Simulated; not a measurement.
# Al, r2SCAN: a self-consistent calculation at fixed positions

Program: an electronic-structure code (development build), plane waves with its own PAW datasets. The system is an isolated atom, molecule or cluster in a periodic box.

## Input

Lengths are in Å, energies in eV and positions fractional. Keys for the starting density, mixing and convergence are left out.

```yaml
crystal:
  lattice:
    - [11.033743, 0.0, 0.0]
    - [0.0, 9.228267, 0.0]
    - [0.0, 0.0, 11.753547]
  atoms:
    - { symbol: Al, position: [0.470623, 0.307494, 0.913531] }
kpoints:
  mp_grid: { grid: [1, 1, 1], shift: [0.0, 0.0, 0.0] }
magnetization:
  spin_polarized: false
scf:
  occupations: { method: fermi_dirac }
  lower_state_search: "off"
hamiltonian:
  pseudopotentials: { kind: paw }
  xc: r2scan
basis:
  ecutwfc: 500
```

## Result

- Free energy: -536.5537 eV per cell, -536.5537 eV per atom (its zero depends on the PAW datasets)
- Energy extrapolated to zero smearing: -536.4188 eV per cell
- Valence electrons: 3
- k-points at the start of the run: 1
- Spin: not polarised

Electrons near each atom are the smooth valence density's integral over a sphere (radii in Å: Al 1.40). The spheres may overlap, only waves up to 11 Å⁻¹ are summed, and the values aren't ionic charges.

| Atom | Electrons |
|---|---|
| Al 1 | 1.52 |

Long-wave Fourier components of the smooth valence density, as its integral over the cell times exp(-iG·r), in electrons:

| h k l | d, Å | Re | Im |
|---|---|---|---|
| 0 0 1 | 11.754 | 2.25 | 1.36 |
| 1 0 0 | 11.034 | -2.55 | -0.48 |
| 0 1 0 | 9.228 | -0.87 | -2.30 |
| 1 0 1 | 8.044 | -1.70 | -1.52 |
| 1 0 -1 | 8.044 | -2.14 | 0.80 |
| 0 1 1 | 7.258 | 0.39 | -2.13 |
| 0 1 -1 | 7.258 | -1.70 | -1.34 |
| 1 1 0 | 7.079 | 0.37 | 2.09 |
| 1 -1 0 | 7.079 | 1.10 | -1.82 |
| 1 1 1 | 6.064 | -0.67 | 1.75 |
| 1 1 -1 | 6.064 | 1.24 | 1.41 |
| 1 -1 1 | 6.064 | 1.66 | -0.87 |
| 1 -1 -1 | 6.064 | 0.00 | -1.88 |
| 0 0 2 | 5.877 | 0.84 | 1.60 |

This state isn't known to be the ground state.
